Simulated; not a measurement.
# S4CdGa2, r2SCAN: a self-consistent calculation at fixed positions

Program: an electronic-structure code (development build), plane waves with its own PAW datasets. The cell is a known structure type with other elements put in, at an estimated volume. It was generated, and needn't be a real material.

## Input

Lengths are in Å, energies in eV and positions fractional. Keys for the starting density, mixing and convergence are left out.

```yaml
crystal:
  lattice:
    - [0.0, 5.595614, 0.0]
    - [5.595614, 0.0, 0.0]
    - [2.797807, 2.797807, -5.189318]
  atoms:
    - { symbol: S, position: [0.37, 0.38, 0.74] }
    - { symbol: S, position: [0.62, 0.11, 0.26] }
    - { symbol: S, position: [0.89, 0.88, 0.74] }
    - { symbol: S, position: [0.12, 0.63, 0.26] }
    - { symbol: Cd, position: [0.5, 0.5, 0.0] }
    - { symbol: Ga, position: [0.75, 0.25, 0.5] }
    - { symbol: Ga, position: [0.0, 0.0, 0.0] }
kpoints:
  mp_grid: { grid: [4, 4, 4], shift: [0.0, 0.0, 0.5] }
magnetization:
  spin_polarized: false
scf:
  occupations: { method: fermi_dirac, width: 0.021 }
  lower_state_search: "off"
hamiltonian:
  pseudopotentials: { kind: paw }
  xc: r2scan
basis:
  ecutwfc: 500
```

## Result

- Free energy: -19477.4223 eV per cell, -2782.4889 eV per atom (its zero depends on the PAW datasets)
- Energy extrapolated to zero smearing: -19477.4223 eV per cell
- Valence electrons: 70
- k-points at the start of the run: 12
- Spin: not polarised

Electrons near each atom are the smooth valence density's integral over a sphere (radii in Å: S 1.32, Cd 1.40, Ga 1.40). The spheres may overlap, only waves up to 11 Å⁻¹ are summed, and the values aren't ionic charges.

| Atom | Electrons |
|---|---|
| S 1 | 5.37 |
| S 2 | 5.37 |
| S 3 | 5.37 |
| S 4 | 5.37 |
| Cd 5 | 18.96 |
| Ga 6 | 12.05 |
| Ga 7 | 12.06 |

Long-wave Fourier components of the smooth valence density, as its integral over the cell times exp(-iG·r), in electrons:

| h k l | d, Å | Re | Im |
|---|---|---|---|
| 0 0 1 | 5.189 | 15.9 | 0.00 |
| 0 1 0 | 4.925 | -5.54 | -10.5 |
| 0 1 1 | 4.925 | -5.54 | 10.5 |
| 1 0 0 | 4.925 | -5.54 | 10.5 |
| 1 0 1 | 4.925 | -5.54 | -10.5 |
| 1 1 1 | 3.957 | 15.5 | 0.00 |
| 1 -1 0 | 3.957 | 15.5 | 0.00 |
| 1 1 0 | 3.146 | 32.3 | 11.4 |
| 1 1 2 | 3.146 | 32.3 | -11.4 |
| 1 -1 1 | 3.146 | 32.3 | 11.4 |
| 1 -1 -1 | 3.146 | 32.3 | -11.4 |
| 0 1 2 | 2.943 | -4.67 | -8.96 |
| 0 1 -1 | 2.943 | -4.67 | 8.96 |
| 1 0 2 | 2.943 | -4.67 | 8.96 |

This state isn't known to be the ground state.
